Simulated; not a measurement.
# Fe2O4H4, LDA: a self-consistent calculation at fixed positions

Program: an electronic-structure code (development build), plane waves with its own PAW datasets. The cell matches entry 9017381 of the Crystallography Open Database, at 0.974 times its volume per atom.

## Input

Lengths are in Å, energies in eV and positions fractional. Keys for the starting density, mixing and convergence are left out.

```yaml
crystal:
  lattice:
    - [1.52157482, 6.21020604, 0.0]
    - [1.52157482, -6.21020604, 0.0]
    - [0.0, 0.0, -3.84210034]
  atoms:
    - { symbol: Fe, position: [0.6863, 0.3137, 0.75] }
    - { symbol: Fe, position: [0.3137, 0.6863, 0.25] }
    - { symbol: O, position: [0.2842, 0.7158, 0.75] }
    - { symbol: O, position: [0.7158, 0.2842, 0.25] }
    - { symbol: O, position: [0.0724, 0.9276, 0.75] }
    - { symbol: O, position: [0.9276, 0.0724, 0.25] }
    - { symbol: H, position: [0.0143, 0.9857, 0.6337] }
    - { symbol: H, position: [0.9857, 0.0143, 0.1337] }
    - { symbol: H, position: [0.9857, 0.0143, 0.3663] }
    - { symbol: H, position: [0.0143, 0.9857, 0.8663] }
kpoints:
  mp_grid: { grid: [6, 6, 5], shift: [0.0, 0.0, 0.0] }
magnetization:
  spin_polarized: false
scf:
  occupations: { method: fermi_dirac }
  lower_state_search: "off"
hamiltonian:
  pseudopotentials: { kind: paw }
  xc: lda
basis:
  ecutwfc: 420
```

## Result

- Free energy: -11111.8306 eV per cell, -1111.1831 eV per atom (its zero depends on the PAW datasets)
- Energy extrapolated to zero smearing: -11111.7551 eV per cell
- Valence electrons: 60
- k-points at the start of the run: 39
- Spin: not polarised

Electrons near each atom are the smooth valence density's integral over a sphere (radii in Å: Fe 1.40, O 0.95, H 0.66). The spheres may overlap, only waves up to 11 Å⁻¹ are summed, and the values aren't ionic charges.

| Atom | Electrons |
|---|---|
| Fe 1 | 16.49 |
| Fe 2 | 16.49 |
| O 3 | 5.67 |
| O 4 | 5.67 |
| O 5 | 6.25 |
| O 6 | 6.25 |
| H 7 | 1.56 |
| H 8 | 1.56 |
| H 9 | 1.56 |
| H 10 | 1.56 |

Long-wave Fourier components of the smooth valence density, as its integral over the cell times exp(-iG·r), in electrons:

| h k l | d, Å | Re | Im |
|---|---|---|---|
| 1 -1 0 | 6.210 | -20.6 | 0.00 |
| 1 -1 1 | 3.267 | 20.9 | 0.00 |
| 1 -1 -1 | 3.267 | -20.9 | 0.00 |
| 2 -2 0 | 3.105 | 4.97 | 0.00 |
| 1 0 0 | 2.956 | -0.88 | 0.00 |
| 0 1 0 | 2.956 | -0.88 | 0.00 |
| 2 -1 0 | 2.452 | 26.6 | 0.00 |
| 1 -2 0 | 2.452 | 26.6 | 0.00 |
| 2 -2 1 | 2.415 | -6.28 | 0.00 |
| 2 -2 -1 | 2.415 | 6.28 | 0.00 |
| 1 0 1 | 2.343 | -7.58 | 0.00 |
| 1 0 -1 | 2.343 | 7.58 | 0.00 |
| 0 1 1 | 2.343 | 7.58 | 0.00 |
| 0 1 -1 | 2.343 | -7.58 | 0.00 |

This state isn't known to be the ground state.
